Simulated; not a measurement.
# C8Ca4, r2SCAN: a self-consistent calculation at fixed positions

Program: an electronic-structure code (development build), plane waves with its own PAW datasets. The cell is strained, with displaced atoms. It was generated, and needn't be a real material.

## Input

Lengths are in Å, energies in eV and positions fractional. Keys for the starting density, mixing and convergence are left out.

```yaml
crystal:
  lattice:
    - [4.26651312, 6.11625101, 0.00917512]
    - [4.30595211, -6.15925644, 0.01076041]
    - [0.16447677, 0.24162103, -4.03296686]
  atoms:
    - { symbol: C, position: [0.32006656, 0.06958939, 0.79957098] }
    - { symbol: C, position: [0.69502105, 0.93781977, 0.1842543] }
    - { symbol: Ca, position: [0.51741236, 0.2374144, 0.27069463] }
    - { symbol: Ca, position: [0.47234906, 0.76304011, 0.72762592] }
    - { symbol: Ca, position: [0.98831449, 0.76288031, 0.19074909] }
    - { symbol: Ca, position: [0.01731679, 0.23319719, 0.79217918] }
    - { symbol: C, position: [0.18977259, 0.93067984, 0.69627795] }
    - { symbol: C, position: [0.80409136, 0.06034165, 0.3081584] }
    - { symbol: C, position: [0.75041738, 0.42679236, 0.68340314] }
    - { symbol: C, position: [0.25961682, 0.56753163, 0.30261769] }
    - { symbol: C, position: [0.75927483, 0.56883077, 0.78029505] }
    - { symbol: C, position: [0.25437722, 0.42798865, 0.17950925] }
kpoints:
  mp_grid: { grid: [3, 3, 5], shift: [0.5, 0.0, 0.0] }
magnetization:
  spin_polarized: false
scf:
  occupations: { method: fermi_dirac, width: 0.0121 }
  lower_state_search: "off"
hamiltonian:
  pseudopotentials: { kind: paw }
  xc: r2scan
basis:
  ecutwfc: 500
```

## Result

- Free energy: -9297.5857 eV per cell, -774.7988 eV per atom (its zero depends on the PAW datasets)
- Energy extrapolated to zero smearing: -9297.5857 eV per cell
- Valence electrons: 72
- k-points at the start of the run: 23
- Spin: not polarised

Electrons near each atom are the smooth valence density's integral over a sphere (radii in Å: C 1.06, Ca 1.40). The spheres may overlap, only waves up to 11 Å⁻¹ are summed, and the values aren't ionic charges.

| Atom | Electrons |
|---|---|
| C 1 | 4.28 |
| C 2 | 4.57 |
| Ca 3 | 8.35 |
| Ca 4 | 8.34 |
| Ca 5 | 8.34 |
| Ca 6 | 8.34 |
| C 7 | 4.28 |
| C 8 | 4.57 |
| C 9 | 4.61 |
| C 10 | 4.53 |
| C 11 | 4.61 |
| C 12 | 4.53 |

Long-wave Fourier components of the smooth valence density, as its integral over the cell times exp(-iG·r), in electrons:

| h k l | d, Å | Re | Im |
|---|---|---|---|
| 0 1 0 | 7.055 | 3.12 | -0.14 |
| 1 0 0 | 6.986 | -0.23 | -0.57 |
| 1 -1 0 | 6.127 | -0.71 | -0.20 |
| 1 1 0 | 4.283 | 0.81 | 0.66 |
| 0 0 1 | 4.033 | 2.14 | 0.53 |
| 1 -2 0 | 3.702 | -0.26 | 1.10 |
| 2 -1 0 | 3.672 | 7.93 | -0.48 |
| 1 0 1 | 3.597 | 6.03 | -0.17 |
| 0 2 0 | 3.528 | -10.6 | -0.04 |
| 0 1 -1 | 3.506 | 1.15 | 0.43 |
| 0 1 1 | 3.497 | 0.00 | 0.49 |
| 2 0 0 | 3.493 | 5.01 | 1.40 |
| 1 -1 1 | 3.466 | -0.55 | -0.31 |
| 1 0 -1 | 3.397 | 2.01 | -1.13 |

This state isn't known to be the ground state.
